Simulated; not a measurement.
# Sn8Ni8Cu16, revPBE: a self-consistent calculation at fixed positions

Program: an electronic-structure code (development build), plane waves with its own PAW datasets. The cell is strained, with displaced atoms. It was generated, and needn't be a real material.

## Input

Lengths are in Å, energies in eV and positions fractional. Keys for the starting density, mixing and convergence are left out.

```yaml
crystal:
  lattice:
    - [-6.000802, 3.038304, 2.997765]
    - [3.004855, -2.99469, 5.960826]
    - [5.967151, 5.988479, 0.020828]
  atoms:
    - { symbol: Sn, position: [0.982633, 0.992174, 0.989643] }
    - { symbol: Sn, position: [0.009157, 0.001067, 0.482596] }
    - { symbol: Sn, position: [0.996173, 0.501138, 0.742141] }
    - { symbol: Sn, position: [0.008541, 0.489524, 0.26547] }
    - { symbol: Sn, position: [0.495077, 0.74694, 0.12755] }
    - { symbol: Sn, position: [0.509788, 0.76996, 0.628928] }
    - { symbol: Sn, position: [0.509646, 0.220826, 0.387833] }
    - { symbol: Sn, position: [0.496587, 0.269549, 0.851186] }
    - { symbol: Ni, position: [0.255252, 0.379599, 0.548221] }
    - { symbol: Ni, position: [0.243417, 0.38107, 0.072672] }
    - { symbol: Ni, position: [0.252149, 0.876534, 0.301557] }
    - { symbol: Ni, position: [0.276389, 0.859752, 0.798303] }
    - { symbol: Ni, position: [0.756403, 0.129487, 0.213067] }
    - { symbol: Ni, position: [0.736731, 0.099104, 0.696349] }
    - { symbol: Ni, position: [0.750233, 0.610468, 0.916556] }
    - { symbol: Ni, position: [0.74925, 0.600664, 0.419845] }
    - { symbol: Cu, position: [0.132294, 0.181325, 0.28311] }
    - { symbol: Cu, position: [0.13381, 0.177266, 0.774466] }
    - { symbol: Cu, position: [0.133233, 0.696858, 0.013391] }
    - { symbol: Cu, position: [0.109544, 0.701861, 0.535555] }
    - { symbol: Cu, position: [0.629615, 0.919964, 0.409634] }
    - { symbol: Cu, position: [0.61763, 0.934979, 0.917531] }
    - { symbol: Cu, position: [0.630488, 0.451462, 0.637461] }
    - { symbol: Cu, position: [0.603238, 0.434379, 0.154615] }
    - { symbol: Cu, position: [0.354165, 0.547819, 0.826921] }
    - { symbol: Cu, position: [0.367143, 0.548573, 0.350342] }
    - { symbol: Cu, position: [0.379308, 0.074929, 0.092055] }
    - { symbol: Cu, position: [0.365268, 0.029627, 0.601009] }
    - { symbol: Cu, position: [0.862626, 0.304857, 0.461069] }
    - { symbol: Cu, position: [0.886598, 0.324009, 0.979725] }
    - { symbol: Cu, position: [0.897316, 0.826548, 0.231299] }
    - { symbol: Cu, position: [0.88952, 0.804675, 0.714012] }
kpoints:
  mp_grid: { grid: [3, 3, 3], shift: [0.0, 0.5, 0.0] }
magnetization:
  spin_polarized: false
scf:
  occupations: { method: fermi_dirac, width: 0.0796 }
  lower_state_search: "off"
hamiltonian:
  pseudopotentials: { kind: paw }
  xc: revpbe
basis:
  ecutwfc: 420
```

## Result

- Free energy: -201045.9805 eV per cell, -6282.6869 eV per atom (its zero depends on the PAW datasets)
- Energy extrapolated to zero smearing: -201045.8354 eV per cell
- Valence electrons: 560
- k-points at the start of the run: 14
- Spin: not polarised

Electrons near each atom are the smooth valence density's integral over a sphere (radii in Å: Sn 1.40, Ni 1.38, Cu 1.40). The spheres may overlap, only waves up to 11 Å⁻¹ are summed, and the values aren't ionic charges.

| Atom | Electrons |
|---|---|
| Sn 1 | 12.56 |
| Sn 2 | 12.72 |
| Sn 3 | 12.63 |
| Sn 4 | 12.54 |
| Sn 5 | 12.55 |
| Sn 6 | 12.67 |
| Sn 7 | 12.60 |
| Sn 8 | 12.52 |
| Ni 9 | 17.71 |
| Ni 10 | 17.69 |
| Ni 11 | 17.75 |
| Ni 12 | 17.86 |
| Ni 13 | 17.74 |
| Ni 14 | 17.66 |
| Ni 15 | 17.62 |
| Ni 16 | 17.78 |
| Cu 17 | 18.94 |
| Cu 18 | 18.68 |
| Cu 19 | 18.81 |
| Cu 20 | 18.94 |
| Cu 21 | 18.96 |
| Cu 22 | 18.87 |
| Cu 23 | 18.89 |
| Cu 24 | 18.75 |
| Cu 25 | 18.87 |
| Cu 26 | 18.84 |
| Cu 27 | 18.68 |
| Cu 28 | 19.12 |
| Cu 29 | 19.00 |
| Cu 30 | 18.77 |
| Cu 31 | 18.87 |
| Cu 32 | 18.85 |

Long-wave Fourier components of the smooth valence density, as the integral over the cell of the density times exp(-iG·r), in electrons:

| h k l | d, Å | Re | Im |
|---|---|---|---|
| 0 0 1 | 8.101 | -12.0 | -0.45 |
| 0 1 0 | 7.199 | 1.34 | 4.48 |
| 1 0 0 | 6.952 | -0.44 | -6.63 |
| 1 0 -1 | 6.228 | -3.28 | -0.98 |
| 0 1 -1 | 5.518 | 11.0 | -1.05 |
| 1 -1 0 | 5.517 | -3.26 | -2.94 |
| 0 1 1 | 5.254 | -15.5 | -3.09 |
| 1 -1 -1 | 5.024 | -6.24 | 10.9 |
| 1 0 1 | 4.658 | 1.74 | -9.30 |
| 1 1 0 | 4.606 | 1.82 | 1.62 |
| 1 1 -1 | 4.449 | -2.25 | 9.35 |
| 1 -1 1 | 4.205 | 2.55 | -0.75 |
| 0 0 2 | 4.051 | -11.2 | 9.43 |
| 1 0 -2 | 4.038 | 11.8 | -3.36 |

This state isn't known to be the ground state. Spin polarisation was switched off, and a magnetic state may lie much lower.
